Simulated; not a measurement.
# GeN, r2SCAN: a self-consistent calculation at fixed positions

Program: an electronic-structure code (development build), plane waves with its own PAW datasets. The cell is a crystal's, with a point defect. It was generated, and needn't be a real material.

## Input

Lengths are in Å, energies in eV and positions fractional. Keys for the starting density, mixing and convergence are left out.

```yaml
crystal:
  lattice:
    - [0.01035, 2.182249, 2.168276]
    - [2.188059, 0.014999, 2.163628]
    - [2.189049, 2.178591, 0.014009]
  atoms:
    - { symbol: Ge, position: [0.049599, 0.978339, 0.949449] }
    - { symbol: "N", position: [0.435368, 0.423945, 0.640642] }
kpoints:
  mp_grid: { grid: [7, 7, 7], shift: [0.5, 0.5, 0.0] }
magnetization:
  spin_polarized: false
scf:
  occupations: { method: fermi_dirac }
  lower_state_search: "off"
hamiltonian:
  pseudopotentials: { kind: paw }
  xc: r2scan
basis:
  ecutwfc: 500
```

## Result

- Free energy: -4686.0907 eV per cell, -2343.0454 eV per atom (its zero depends on the PAW datasets)
- Energy extrapolated to zero smearing: -4686.0794 eV per cell
- Valence electrons: 19
- k-points at the start of the run: 172
- Spin: not polarised

Electrons near each atom are the smooth valence density's integral over a sphere (radii in Å: Ge 1.40, N 1.02). The spheres may overlap, only waves up to 11 Å⁻¹ are summed, and the values aren't ionic charges.

| Atom | Electrons |
|---|---|
| Ge 1 | 13.70 |
| N 2 | 5.05 |

Long-wave Fourier components of the smooth valence density, as its integral over the cell times exp(-iG·r), in electrons:

| h k l | d, Å | Re | Im |
|---|---|---|---|
| 1 1 1 | 2.523 | 5.64 | 1.22 |
| 1 0 0 | 2.507 | 5.56 | -3.74 |
| 0 0 1 | 2.501 | 6.36 | 4.81 |
| 0 1 0 | 2.500 | 5.95 | -0.14 |
| 0 1 1 | 2.183 | 9.33 | 2.41 |
| 1 0 1 | 2.173 | 10.0 | -1.11 |
| 1 1 0 | 2.159 | 9.18 | 0.59 |
| 1 1 2 | 1.544 | 5.92 | 1.73 |
| 1 2 1 | 1.538 | 6.52 | 2.09 |
| 2 1 1 | 1.538 | 6.71 | -0.54 |
| 1 -1 0 | 1.536 | 6.31 | -2.58 |
| 1 0 -1 | 1.532 | 4.94 | -2.37 |
| 0 1 -1 | 1.525 | 5.86 | -0.01 |
| 1 2 2 | 1.319 | 3.47 | 2.95 |

This state isn't known to be the ground state.
